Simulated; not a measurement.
# O4Cl2Cd2Bi3TlS2, a composed functional: a self-consistent calculation at fixed positions

Program: an electronic-structure code (development build), plane waves with its own PAW datasets. The cell is a stack of two films. It was generated, and needn't be a real material.

## Input

Lengths are in Å, energies in eV and positions fractional. Keys for the starting density, mixing and convergence are left out.

```yaml
crystal:
  lattice:
    - [4.149972, -0.000139, 0.010289]
    - [0.000271, -8.187341, -0.024495]
    - [0.022645, 0.027294, 9.118208]
  atoms:
    - { symbol: O, position: [0.629532, 0.100135, 0.550412] }
    - { symbol: O, position: [0.108166, 0.393264, 0.532868] }
    - { symbol: O, position: [0.608149, 0.632615, 0.578787] }
    - { symbol: O, position: [0.093131, 0.870295, 0.511595] }
    - { symbol: Cl, position: [0.054929, 0.134959, 0.25005] }
    - { symbol: Cl, position: [0.581022, 0.49185, 0.226213] }
    - { symbol: Cd, position: [0.052139, 0.284102, 0.028764] }
    - { symbol: Cd, position: [0.622098, 0.341971, 0.448134] }
    - { symbol: Bi, position: [0.604833, 0.859776, 0.430673] }
    - { symbol: Bi, position: [0.10808, 0.777254, 0.04161] }
    - { symbol: Tl, position: [0.928097, 0.746839, 0.797283] }
    - { symbol: Bi, position: [0.898358, 0.24282, 0.792545] }
    - { symbol: S, position: [0.403351, 0.464124, 0.82239] }
    - { symbol: S, position: [0.434255, 0.014925, 0.765951] }
kpoints:
  mp_grid: { grid: [4, 3, 2], shift: [0.0, 0.0, 0.0] }
magnetization:
  spin_polarized: false
scf:
  occupations: { method: fermi_dirac }
  lower_state_search: "off"
hamiltonian:
  pseudopotentials: { kind: paw }
  xc:
    exchange: { pbe: { weight: 1.0, kappa: 0.829, mu: 0.1472 } }
    correlation: lyp
basis:
  ecutwfc: 420
```

## Result

- Free energy: -70596.7550 eV per cell, -5042.6254 eV per atom (its zero depends on the PAW datasets)
- Energy extrapolated to zero smearing: -70596.6162 eV per cell
- Valence electrons: 148
- k-points at the start of the run: 14
- Spin: not polarised

Electrons near each atom are the smooth valence density's integral over a sphere (radii in Å: O 0.95, Cl 1.28, Cd 1.40, Bi 1.40, Tl 1.40, S 1.32). The spheres may overlap, only waves up to 11 Å⁻¹ are summed, and the values aren't ionic charges.

| Atom | Electrons |
|---|---|
| O 1 | 5.49 |
| O 2 | 5.39 |
| O 3 | 5.38 |
| O 4 | 5.54 |
| Cl 5 | 6.20 |
| Cl 6 | 6.21 |
| Cd 7 | 19.00 |
| Cd 8 | 18.74 |
| Bi 9 | 12.72 |
| Bi 10 | 12.88 |
| Tl 11 | 11.38 |
| Bi 12 | 12.94 |
| S 13 | 5.15 |
| S 14 | 5.12 |

Long-wave Fourier components of the smooth valence density, as its integral over the cell times exp(-iG·r), in electrons:

| h k l | d, Å | Re | Im |
|---|---|---|---|
| 0 0 1 | 9.118 | -9.88 | 9.51 |
| 0 1 0 | 8.187 | -4.92 | -17.4 |
| 0 1 -1 | 6.110 | 0.49 | -3.40 |
| 0 1 1 | 6.074 | -5.43 | 0.09 |
| 0 0 2 | 4.559 | 28.4 | 10.1 |
| 1 0 0 | 4.150 | 14.4 | 13.4 |
| 0 2 0 | 4.094 | -37.9 | 29.9 |
| 0 1 -2 | 3.993 | -6.49 | -5.58 |
| 0 1 2 | 3.973 | -0.21 | -3.74 |
| 1 0 1 | 3.784 | 35.9 | -15.4 |
| 1 0 -1 | 3.770 | 42.6 | -33.3 |
| 0 2 -1 | 3.743 | -28.5 | -5.88 |
| 0 2 1 | 3.726 | -10.1 | -19.6 |
| 1 1 0 | 3.702 | 11.4 | -8.89 |

This state isn't known to be the ground state.
